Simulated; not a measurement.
# Ge2Fe4O8, a composed functional: a self-consistent calculation at fixed positions

Program: an electronic-structure code (development build), plane waves with its own PAW datasets. The cell is strained, with displaced atoms. It was generated, and needn't be a real material.

## Input

Lengths are in Å, energies in eV and positions fractional. Keys for the starting density, mixing and convergence are left out.

```yaml
crystal:
  lattice:
    - [0.006033, 4.342143, 4.283948]
    - [4.232918, 0.014109, 4.275872]
    - [4.256037, 4.357185, -0.009009]
  atoms:
    - { symbol: Ge, position: [0.141394, 0.121718, 0.143618] }
    - { symbol: Ge, position: [0.880585, 0.874396, 0.87488] }
    - { symbol: Fe, position: [0.512269, 0.501837, 0.511315] }
    - { symbol: Fe, position: [0.998381, 0.556477, 0.454724] }
    - { symbol: Fe, position: [0.486769, 0.495973, 0.043957] }
    - { symbol: Fe, position: [0.52448, 0.996466, 0.495225] }
    - { symbol: O, position: [0.234111, 0.261189, 0.222608] }
    - { symbol: O, position: [0.263081, 0.76557, 0.736487] }
    - { symbol: O, position: [0.268718, 0.21402, 0.79662] }
    - { symbol: O, position: [0.767065, 0.222235, 0.782992] }
    - { symbol: O, position: [0.746061, 0.211724, 0.327563] }
    - { symbol: O, position: [0.766808, 0.720211, 0.731491] }
    - { symbol: O, position: [0.242871, 0.783152, 0.229375] }
    - { symbol: O, position: [0.733528, 0.760465, 0.256491] }
kpoints:
  mp_grid: { grid: [4, 4, 4], shift: [0.0, 0.0, 0.0] }
magnetization:
  spin_polarized: false
scf:
  occupations: { method: fermi_dirac, width: 0.1405 }
  lower_state_search: "off"
hamiltonian:
  pseudopotentials: { kind: paw }
  xc: { exchange: slater, correlation: lda }
basis:
  ecutwfc: 420
```

## Result

- Free energy: -30542.3563 eV per cell, -2181.5969 eV per atom (its zero depends on the PAW datasets)
- Energy extrapolated to zero smearing: -30541.6218 eV per cell
- Valence electrons: 140
- k-points at the start of the run: 36
- Spin: not polarised

Electrons near each atom are the smooth valence density's integral over a sphere (radii in Å: Ge 1.40, Fe 1.40, O 0.95). The spheres may overlap, only waves up to 11 Å⁻¹ are summed, and the values aren't ionic charges.

| Atom | Electrons |
|---|---|
| Ge 1 | 15.72 |
| Ge 2 | 13.96 |
| Fe 3 | 15.53 |
| Fe 4 | 15.74 |
| Fe 5 | 15.41 |
| Fe 6 | 15.85 |
| O 7 | 5.87 |
| O 8 | 5.59 |
| O 9 | 5.65 |
| O 10 | 5.64 |
| O 11 | 5.62 |
| O 12 | 5.58 |
| O 13 | 5.75 |
| O 14 | 5.64 |

Long-wave Fourier components of the smooth valence density, as its integral over the cell times exp(-iG·r), in electrons:

| h k l | d, Å | Re | Im |
|---|---|---|---|
| 0 0 1 | 4.971 | -11.6 | -7.52 |
| 1 1 1 | 4.957 | 8.69 | -0.14 |
| 1 0 0 | 4.947 | -11.3 | 0.98 |
| 0 1 0 | 4.935 | -6.05 | 5.11 |
| 1 0 1 | 4.343 | -1.96 | -9.49 |
| 1 1 0 | 4.284 | -0.09 | 5.11 |
| 0 1 1 | 4.241 | -0.34 | -1.59 |
| 0 1 -1 | 3.050 | 17.0 | -9.16 |
| 2 1 1 | 3.050 | -18.6 | 6.14 |
| 1 1 2 | 3.045 | -19.4 | -1.24 |
| 1 -1 0 | 3.024 | 19.7 | -3.97 |
| 1 0 -1 | 3.020 | 20.6 | -7.48 |
| 1 2 1 | 3.008 | -18.2 | 7.58 |
| 1 0 2 | 2.616 | -40.5 | 17.1 |

This state isn't known to be the ground state.
